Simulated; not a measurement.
# B4Eu2Rh6, PBE: a self-consistent calculation at fixed positions

Program: an electronic-structure code (development build), plane waves with its own PAW datasets. The cell matches entry 1510675 of the Crystallography Open Database, at 1.024 times its volume per atom.

## Input

Lengths are in Å, energies in eV and positions fractional. Keys for the starting density, mixing and convergence are left out.

```yaml
crystal:
  lattice:
    - [2.82308755, 4.8897328, 0.0]
    - [-2.82308755, 4.8897328, 2.92943847]
    - [5.6461751, 0.0, 2.92943847]
  atoms:
    - { symbol: B, position: [0.0, 0.6667, 0.3333] }
    - { symbol: B, position: [0.5, 0.1667, 0.8333] }
    - { symbol: B, position: [0.49995, 0.83335, 0.16665] }
    - { symbol: B, position: [0.99995, 0.33335, 0.66665] }
    - { symbol: Eu, position: [0.0, 0.0, 0.0] }
    - { symbol: Eu, position: [0.5, 0.5, 0.5] }
    - { symbol: Rh, position: [0.0, 0.0, 0.5] }
    - { symbol: Rh, position: [0.5, 0.5, 0.0] }
    - { symbol: Rh, position: [0.25, 0.25, 0.25] }
    - { symbol: Rh, position: [0.75, 0.75, 0.75] }
    - { symbol: Rh, position: [0.0, 0.5, 0.0] }
    - { symbol: Rh, position: [0.5, 0.0, 0.5] }
kpoints:
  mp_grid: { grid: [5, 4, 4], shift: [0.5, 0.0, 0.0] }
magnetization:
  spin_polarized: true
scf:
  occupations: { method: cold, width: 0.0938 }
hamiltonian:
  pseudopotentials: { kind: paw }
  xc: pbe
basis:
  ecutwfc: 420
```

## Result

- Free energy: -56581.3592 eV per cell, -4715.1133 eV per atom (its zero depends on the PAW datasets)
- Energy extrapolated to zero smearing: -56581.3770 eV per cell
- Valence electrons: 148
- k-points at the start of the run: 42
- Spin: collinear
- Total spin moment of the cell: about 13.9 μB

Electrons near each atom are the smooth valence density's integral over a sphere (radii in Å: B 1.15, Eu 1.40, Rh 1.40). The spheres may overlap, only waves up to 11 Å⁻¹ are summed, and the values aren't ionic charges. The spin moments are the program's own, from other spheres that don't overlap.

| Atom | Electrons | Spin moment, μB |
|---|---|---|
| B 1 | 3.04 | -0.01 |
| B 2 | 3.04 | -0.01 |
| B 3 | 3.04 | -0.01 |
| B 4 | 3.04 | -0.01 |
| Eu 5 | 14.95 | 6.68 |
| Eu 6 | 14.95 | 6.68 |
| Rh 7 | 16.59 | 0.00 |
| Rh 8 | 16.59 | 0.00 |
| Rh 9 | 16.59 | 0.00 |
| Rh 10 | 16.59 | 0.00 |
| Rh 11 | 16.59 | 0.00 |
| Rh 12 | 16.59 | 0.00 |

Long-wave Fourier components of the smooth valence density, as its integral over the cell times exp(-iG·r), in electrons:

| h k l | d, Å | Re | Im |
|---|---|---|---|
| 1 1 0 | 4.890 | -6.03 | 0.00 |
| 0 1 -1 | 4.890 | -6.04 | 0.00 |
| 1 0 1 | 4.890 | -6.03 | 0.00 |
| 0 1 1 | 2.929 | -38.6 | 0.00 |
| 1 2 -1 | 2.823 | 2.59 | 0.00 |
| 2 1 1 | 2.823 | 2.60 | 0.00 |
| 1 -1 2 | 2.823 | 2.59 | 0.00 |
| 1 0 -1 | 2.513 | 32.3 | 0.00 |
| 1 2 1 | 2.513 | 32.3 | 0.00 |
| 0 0 2 | 2.513 | 32.3 | 0.00 |
| 0 2 0 | 2.513 | 32.3 | 0.00 |
| 1 1 2 | 2.513 | 32.3 | 0.00 |
| 1 -1 0 | 2.513 | 32.3 | 0.00 |
| 2 2 0 | 2.445 | 66.1 | 0.00 |

This state isn't known to be the ground state.
